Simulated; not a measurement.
# Sb4In4Cl4, r2SCAN: a self-consistent calculation at fixed positions

Program: an electronic-structure code (development build), plane waves with its own PAW datasets. The cell is a known structure type with other elements put in, then strained and with its atoms displaced. It was generated, and needn't be a real material.

## Input

Lengths are in Å, energies in eV and positions fractional. Keys for the starting density, mixing and convergence are left out.

```yaml
crystal:
  lattice:
    - [7.041502, -0.02487, -0.043108]
    - [-0.025639, 7.28456, -0.069708]
    - [3.293862, -0.079801, 7.086095]
  atoms:
    - { symbol: Sb, position: [0.780101, 0.124166, 0.422157] }
    - { symbol: Sb, position: [0.718126, 0.644843, 0.039888] }
    - { symbol: Sb, position: [0.230855, 0.852588, 0.553453] }
    - { symbol: Sb, position: [0.278623, 0.386202, 0.934815] }
    - { symbol: In, position: [0.847251, 0.306376, 0.111104] }
    - { symbol: In, position: [0.642804, 0.80003, 0.369775] }
    - { symbol: In, position: [0.118094, 0.67859, 0.88032] }
    - { symbol: In, position: [0.341859, 0.217178, 0.629968] }
    - { symbol: Cl, position: [0.740938, 0.139822, 0.943079] }
    - { symbol: Cl, position: [0.745986, 0.592105, 0.575112] }
    - { symbol: Cl, position: [0.219418, 0.899612, 0.088152] }
    - { symbol: Cl, position: [0.254666, 0.39121, 0.407505] }
kpoints:
  mp_grid: { grid: [3, 3, 3], shift: [0.5, 0.0, 0.5] }
magnetization:
  spin_polarized: false
scf:
  occupations: { method: fermi_dirac, width: 0.0361 }
  lower_state_search: "off"
hamiltonian:
  pseudopotentials: { kind: paw }
  xc: r2scan
basis:
  ecutwfc: 500
```

## Result

- Free energy: -52780.0158 eV per cell, -4398.3347 eV per atom (its zero depends on the PAW datasets)
- Energy extrapolated to zero smearing: -52780.0008 eV per cell
- Valence electrons: 140
- k-points at the start of the run: 14
- Spin: not polarised

Electrons near each atom are the smooth valence density's integral over a sphere (radii in Å: Sb 1.40, In 1.40, Cl 1.28). The spheres may overlap, only waves up to 11 Å⁻¹ are summed, and the values aren't ionic charges.

| Atom | Electrons |
|---|---|
| Sb 1 | 13.11 |
| Sb 2 | 13.19 |
| Sb 3 | 13.09 |
| Sb 4 | 13.23 |
| In 5 | 11.82 |
| In 6 | 11.62 |
| In 7 | 11.70 |
| In 8 | 11.56 |
| Cl 9 | 6.38 |
| Cl 10 | 6.18 |
| Cl 11 | 6.17 |
| Cl 12 | 6.20 |

Long-wave Fourier components of the smooth valence density, as its integral over the cell times exp(-iG·r), in electrons:

| h k l | d, Å | Re | Im |
|---|---|---|---|
| 0 1 0 | 7.283 | -4.92 | 0.73 |
| 0 0 1 | 7.105 | 2.66 | -1.13 |
| 1 0 0 | 6.404 | 1.14 | 0.84 |
| 1 0 1 | 6.212 | 43.6 | 4.17 |
| 0 1 -1 | 5.136 | -25.1 | 4.86 |
| 0 1 1 | 5.038 | -24.5 | -6.87 |
| 1 1 0 | 4.813 | -2.25 | 3.11 |
| 1 -1 0 | 4.805 | -1.77 | 1.82 |
| 1 -1 1 | 4.762 | 16.9 | -0.05 |
| 1 1 1 | 4.691 | -16.5 | -1.72 |
| 1 0 -1 | 4.001 | -16.1 | 2.54 |
| 1 0 2 | 3.862 | -1.71 | 3.13 |
| 0 2 0 | 3.642 | -27.6 | 0.45 |
| 0 0 2 | 3.553 | 39.5 | 4.09 |

This state isn't known to be the ground state.
